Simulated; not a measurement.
# Ga, a composed functional: a self-consistent calculation at fixed positions

Program: an electronic-structure code (development build), plane waves with its own PAW datasets. The cell is a known structure type with other elements put in, at an estimated volume. It was generated, and needn't be a real material.

## Input

Lengths are in Å, energies in eV and positions fractional. Keys for the starting density, mixing and convergence are left out.

```yaml
crystal:
  lattice:
    - [0.0, 2.107569, 2.107569]
    - [2.107569, 0.0, 2.107569]
    - [2.107569, 2.107569, 0.0]
  atoms:
    - { symbol: Ga, position: [0.0, 0.0, 0.0] }
kpoints:
  mp_grid: { grid: [7, 7, 7], shift: [0.0, 0.0, 0.0] }
magnetization:
  spin_polarized: false
scf:
  occupations: { method: fermi_dirac, width: 0.1057 }
  lower_state_search: "off"
hamiltonian:
  pseudopotentials: { kind: paw }
  xc: { exchange: { rpw86: 0.58, b88: 0.42 }, correlation: pbe }
basis:
  ecutwfc: 420
```

## Result

- Free energy: -3804.6617 eV per cell, -3804.6617 eV per atom (its zero depends on the PAW datasets)
- Energy extrapolated to zero smearing: -3804.6542 eV per cell
- Valence electrons: 13
- k-points at the start of the run: 20
- Spin: not polarised

Electrons near each atom are the smooth valence density's integral over a sphere (radii in Å: Ga 1.40). The spheres may overlap, only waves up to 11 Å⁻¹ are summed, and the values aren't ionic charges.

| Atom | Electrons |
|---|---|
| Ga 1 | 11.81 |

Long-wave Fourier components of the smooth valence density, as its integral over the cell times exp(-iG·r), in electrons:

| h k l | d, Å | Re | Im |
|---|---|---|---|
| 0 0 1 | 2.434 | 7.97 | 0.00 |
| 0 1 0 | 2.434 | 7.97 | 0.00 |
| 1 0 0 | 2.434 | 7.97 | 0.00 |
| 1 1 1 | 2.434 | 7.97 | 0.00 |
| 0 1 1 | 2.108 | 7.20 | 0.00 |
| 1 0 1 | 2.108 | 7.20 | 0.00 |
| 1 1 0 | 2.108 | 7.20 | 0.00 |
| 1 2 1 | 1.490 | 5.35 | 0.00 |
| 2 1 1 | 1.490 | 5.35 | 0.00 |
| 0 1 -1 | 1.490 | 5.35 | 0.00 |
| 1 0 -1 | 1.490 | 5.35 | 0.00 |
| 1 1 2 | 1.490 | 5.35 | 0.00 |
| 1 -1 0 | 1.490 | 5.35 | 0.00 |
| 1 1 -1 | 1.271 | 4.43 | 0.00 |

This state isn't known to be the ground state.
